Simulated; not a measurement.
# SrN2C, r2SCAN: a self-consistent calculation at fixed positions

Program: an electronic-structure code (development build), plane waves with its own PAW datasets. The cell matches entry 2204347 of the Crystallography Open Database, at 1.000 times its volume per atom.

## Input

Lengths are in Å, energies in eV and positions fractional. Keys for the starting density, mixing and convergence are left out.

```yaml
crystal:
  lattice:
    - [1.986487, 3.440694, 0.0]
    - [-1.986487, 3.440694, 0.0]
    - [-1.986487, 1.146895, 5.009045]
  atoms:
    - { symbol: Sr, position: [0.5, 0.0, 0.5001] }
    - { symbol: "N", position: [0.082, 0.836, 0.246] }
    - { symbol: "N", position: [0.918, 0.164, 0.754] }
    - { symbol: C, position: [0.0, 0.0, 0.0] }
kpoints:
  mp_grid: { grid: [5, 6, 4], shift: [0.5, 0.0, 0.0] }
magnetization:
  spin_polarized: false
scf:
  occupations: { method: fermi_dirac }
  lower_state_search: "off"
hamiltonian:
  pseudopotentials: { kind: paw }
  xc: r2scan
basis:
  ecutwfc: 500
```

## Result

- Free energy: -4580.3391 eV per cell, -1145.0848 eV per atom (its zero depends on the PAW datasets)
- Energy extrapolated to zero smearing: -4580.3391 eV per cell
- Valence electrons: 24
- k-points at the start of the run: 62
- Spin: not polarised

Electrons near each atom are the smooth valence density's integral over a sphere (radii in Å: Sr 1.40, N 1.02, C 1.06). The spheres may overlap, only waves up to 11 Å⁻¹ are summed, and the values aren't ionic charges.

| Atom | Electrons |
|---|---|
| Sr 1 | 8.05 |
| N 2 | 5.36 |
| N 3 | 5.36 |
| C 4 | 5.22 |

Long-wave Fourier components of the smooth valence density, as the integral over the cell of the density times exp(-iG·r), in electrons:

| h k l | d, Å | Re | Im |
|---|---|---|---|
| 0 0 1 | 5.009 | -3.90 | 0.00 |
| 0 1 1 | 3.354 | 3.78 | 0.00 |
| 1 0 0 | 3.354 | 3.78 | 0.00 |
| 1 1 0 | 3.354 | 3.78 | 0.00 |
| 0 1 0 | 3.128 | 10.8 | 0.00 |
| 1 0 -1 | 3.128 | 10.8 | 0.00 |
| 1 1 1 | 3.128 | 10.8 | 0.00 |
| 1 0 1 | 2.537 | 2.62 | 0.00 |
| 1 1 -1 | 2.537 | 2.62 | 0.00 |
| 0 1 2 | 2.537 | 2.62 | 0.00 |
| 0 0 2 | 2.505 | -0.60 | 0.00 |
| 0 1 -1 | 2.264 | -6.06 | 0.00 |
| 1 0 -2 | 2.264 | -6.06 | 0.00 |
| 1 1 2 | 2.264 | -6.06 | 0.00 |

This state isn't known to be the ground state.
